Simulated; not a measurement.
# K4Al4Na2In2, PBE: a self-consistent calculation at fixed positions

Program: an electronic-structure code (development build), plane waves with its own PAW datasets. The cell is a known structure type with other elements put in, then strained and with its atoms displaced. It was generated, and needn't be a real material.

## Input

Lengths are in Å, energies in eV and positions fractional. Keys for the starting density, mixing and convergence are left out.

```yaml
crystal:
  lattice:
    - [-0.006572, -0.023078, 6.436688]
    - [6.45131, 0.003483, -0.006594]
    - [3.232843, 7.215059, -3.247577]
  atoms:
    - { symbol: K, position: [0.818512, 0.411558, 0.652885] }
    - { symbol: K, position: [0.189987, 0.56941, 0.3578] }
    - { symbol: K, position: [0.671317, 0.042929, 0.362352] }
    - { symbol: K, position: [0.316551, 0.943068, 0.647418] }
    - { symbol: Al, position: [0.598547, 0.629168, 0.185868] }
    - { symbol: Al, position: [0.399748, 0.37892, 0.803913] }
    - { symbol: Al, position: [0.892427, 0.836219, 0.787585] }
    - { symbol: Al, position: [0.113251, 0.185088, 0.207717] }
    - { symbol: Na, position: [0.237622, 0.988349, 0.994938] }
    - { symbol: Na, position: [0.760405, 0.006565, 0.000194] }
    - { symbol: In, position: [0.747979, 0.521509, 0.988795] }
    - { symbol: In, position: [0.25471, 0.510247, 0.989628] }
kpoints:
  mp_grid: { grid: [3, 3, 3], shift: [0.0, 0.0, 0.5] }
magnetization:
  spin_polarized: false
scf:
  occupations: { method: fermi_dirac }
  lower_state_search: "off"
hamiltonian:
  pseudopotentials: { kind: paw }
  xc: pbe
basis:
  ecutwfc: 420
```

## Result

- Free energy: -22464.4515 eV per cell, -1872.0376 eV per atom (its zero depends on the PAW datasets)
- Energy extrapolated to zero smearing: -22464.3552 eV per cell
- Valence electrons: 92
- k-points at the start of the run: 14
- Spin: not polarised

Electrons near each atom are the smooth valence density's integral over a sphere (radii in Å: K 1.40, Al 1.40, Na 1.40, In 1.40). The spheres may overlap, only waves up to 11 Å⁻¹ are summed, and the values aren't ionic charges.

| Atom | Electrons |
|---|---|
| K 1 | 7.91 |
| K 2 | 7.91 |
| K 3 | 7.91 |
| K 4 | 7.92 |
| Al 5 | 2.13 |
| Al 6 | 2.11 |
| Al 7 | 2.11 |
| Al 8 | 2.02 |
| Na 9 | 8.53 |
| Na 10 | 8.52 |
| In 11 | 11.80 |
| In 12 | 11.81 |

Long-wave Fourier components of the smooth valence density, as its integral over the cell times exp(-iG·r), in electrons:

| h k l | d, Å | Re | Im |
|---|---|---|---|
| 0 0 1 | 7.202 | 23.6 | 2.55 |
| 1 0 -1 | 5.892 | 1.48 | -0.38 |
| 0 1 1 | 5.890 | -6.30 | 1.59 |
| 0 1 0 | 5.885 | -5.78 | 2.25 |
| 1 0 0 | 5.861 | -0.19 | -0.47 |
| 1 -1 -1 | 4.561 | -0.81 | 0.00 |
| 1 1 0 | 4.552 | 0.83 | 0.00 |
| 1 -1 -2 | 3.864 | 16.8 | 0.36 |
| 1 0 -2 | 3.862 | -0.39 | 0.71 |
| 1 1 -1 | 3.855 | -13.1 | -1.87 |
| 0 1 2 | 3.853 | -4.84 | 0.17 |
| 0 1 -1 | 3.850 | -5.86 | 2.85 |
| 1 -1 0 | 3.843 | -12.4 | 1.11 |
| 1 1 1 | 3.840 | 17.1 | 0.78 |

This state isn't known to be the ground state.
